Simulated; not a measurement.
# Cl4Zn2, r2SCAN: a self-consistent calculation at fixed positions

Program: an electronic-structure code (development build), plane waves with its own PAW datasets. The cell matches entry 1538449 of the Crystallography Open Database, at 1.020 times its volume per atom.

## Input

Lengths are in Å, energies in eV and positions fractional. Keys for the starting density, mixing and convergence are left out.

```yaml
crystal:
  lattice:
    - [-2.71693218, 2.71693218, 5.19931631]
    - [2.71693218, -2.71693218, 5.19931631]
    - [2.71693218, 2.71693218, -5.19931631]
  atoms:
    - { symbol: Cl, position: [0.375, 0.375, 0.5] }
    - { symbol: Cl, position: [0.625, 0.125, 0.0] }
    - { symbol: Cl, position: [0.875, 0.875, 0.5] }
    - { symbol: Cl, position: [0.125, 0.625, 0.0] }
    - { symbol: Zn, position: [0.0, 0.0, 0.0] }
    - { symbol: Zn, position: [0.75, 0.25, 0.5] }
kpoints:
  mp_grid: { grid: [4, 4, 5], shift: [0.0, 0.0, 0.0] }
magnetization:
  spin_polarized: true
scf:
  occupations: { method: fermi_dirac }
hamiltonian:
  pseudopotentials: { kind: paw }
  xc: r2scan
total_charge: 1
basis:
  ecutwfc: 500
```

## Result

- Free energy: -10994.3990 eV per cell, -1832.3998 eV per atom (its zero depends on the PAW datasets)
- Energy extrapolated to zero smearing: -10994.3073 eV per cell
- Valence electrons: 51
- k-points at the start of the run: 27
- Spin: collinear
- Total spin moment of the cell: about 0.8 μB

Electrons near each atom are the smooth valence density's integral over a sphere (radii in Å: Cl 1.28, Zn 1.40). The spheres may overlap, only waves up to 11 Å⁻¹ are summed, and the values aren't ionic charges. The spin moments are the program's own, from other spheres that don't overlap.

| Atom | Electrons | Spin moment, μB |
|---|---|---|
| Cl 1 | 6.11 | 0.15 |
| Cl 2 | 6.11 | 0.14 |
| Cl 3 | 6.11 | 0.14 |
| Cl 4 | 6.11 | 0.15 |
| Zn 5 | 11.22 | 0.02 |
| Zn 6 | 11.22 | 0.02 |

Long-wave Fourier components of the smooth valence density, as its integral over the cell times exp(-iG·r), in electrons:

| h k l | d, Å | Re | Im |
|---|---|---|---|
| 1 0 -1 | 4.816 | 10.0 | -10.0 |
| 0 1 0 | 4.816 | 10.0 | -10.0 |
| 0 1 -1 | 4.816 | 10.0 | 10.0 |
| 1 0 0 | 4.816 | 10.0 | 10.0 |
| 0 2 -1 | 3.090 | 17.0 | -14.4 |
| 1 1 -2 | 3.090 | 17.0 | 14.4 |
| 2 0 -1 | 3.090 | 17.0 | -14.4 |
| 1 1 0 | 3.090 | 17.0 | 14.4 |
| 1 2 -2 | 2.922 | 8.17 | -8.17 |
| 1 2 -1 | 2.922 | 8.17 | 8.17 |
| 2 1 -2 | 2.922 | 8.17 | 8.17 |
| 2 1 -1 | 2.922 | 8.17 | -8.17 |
| 1 -1 1 | 2.717 | 4.15 | 0.00 |
| 1 -1 -1 | 2.717 | 4.15 | 0.00 |

This state isn't known to be the ground state.
